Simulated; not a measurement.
# In4As4Ca2, PBE: a self-consistent calculation at fixed positions

Program: an electronic-structure code (development build), plane waves with its own PAW datasets. The cell is strained, with displaced atoms. It was generated, and needn't be a real material.

## Input

Lengths are in Å, energies in eV and positions fractional. Keys for the starting density, mixing and convergence are left out.

```yaml
crystal:
  lattice:
    - [4.193078, -0.01417, -0.01761]
    - [-2.108811, 3.61609, 0.026161]
    - [-0.075249, 0.085641, 17.948837]
  atoms:
    - { symbol: In, position: [0.305764, 0.757284, 0.187964] }
    - { symbol: In, position: [0.718813, 0.358761, 0.673693] }
    - { symbol: In, position: [0.258933, 0.544367, 0.322221] }
    - { symbol: In, position: [0.648365, 0.274683, 0.828723] }
    - { symbol: As, position: [0.25101, 0.599553, 0.593554] }
    - { symbol: As, position: [0.582659, 0.260001, 0.106406] }
    - { symbol: As, position: [0.41896, 0.73084, 0.903182] }
    - { symbol: As, position: [0.630833, 0.355013, 0.412307] }
    - { symbol: Ca, position: [0.975466, 0.011325, 0.001874] }
    - { symbol: Ca, position: [0.017536, 0.077516, 0.503457] }
kpoints:
  mp_grid: { grid: [5, 5, 1], shift: [0.5, 0.0, 0.5] }
magnetization:
  spin_polarized: false
scf:
  occupations: { method: fermi_dirac }
  lower_state_search: "off"
hamiltonian:
  pseudopotentials: { kind: paw }
  xc: pbe
basis:
  ecutwfc: 420
```

## Result

- Free energy: -45452.2752 eV per cell, -4545.2275 eV per atom (its zero depends on the PAW datasets)
- Energy extrapolated to zero smearing: -45452.2695 eV per cell
- Valence electrons: 132
- k-points at the start of the run: 13
- Spin: not polarised

Electrons near each atom are the smooth valence density's integral over a sphere (radii in Å: In 1.40, As 1.40, Ca 1.40). The spheres may overlap, only waves up to 11 Å⁻¹ are summed, and the values aren't ionic charges.

| Atom | Electrons |
|---|---|
| In 1 | 11.60 |
| In 2 | 11.47 |
| In 3 | 11.47 |
| In 4 | 11.51 |
| As 5 | 14.25 |
| As 6 | 14.21 |
| As 7 | 14.24 |
| As 8 | 14.09 |
| Ca 9 | 8.47 |
| Ca 10 | 8.62 |

Long-wave Fourier components of the smooth valence density, as its integral over the cell times exp(-iG·r), in electrons:

| h k l | d, Å | Re | Im |
|---|---|---|---|
| 0 0 1 | 17.948 | -1.75 | -0.88 |
| 0 0 2 | 8.974 | 8.97 | -0.33 |
| 0 0 3 | 5.983 | -4.82 | 4.97 |
| 0 0 4 | 4.487 | -31.5 | 3.21 |
| 1 -1 0 | 3.636 | -27.4 | 0.40 |
| 1 0 0 | 3.615 | -25.1 | -4.04 |
| 0 1 0 | 3.609 | -20.9 | -10.1 |
| 0 0 5 | 3.590 | 0.11 | -2.64 |
| 1 -1 -1 | 3.572 | -0.96 | 1.88 |
| 1 -1 1 | 3.555 | -4.58 | -3.81 |
| 1 0 -1 | 3.546 | -0.11 | 2.43 |
| 0 1 1 | 3.545 | 20.1 | 5.56 |
| 1 0 1 | 3.542 | -23.4 | 5.64 |
| 0 1 -1 | 3.531 | 16.1 | 6.86 |

This state isn't known to be the ground state.
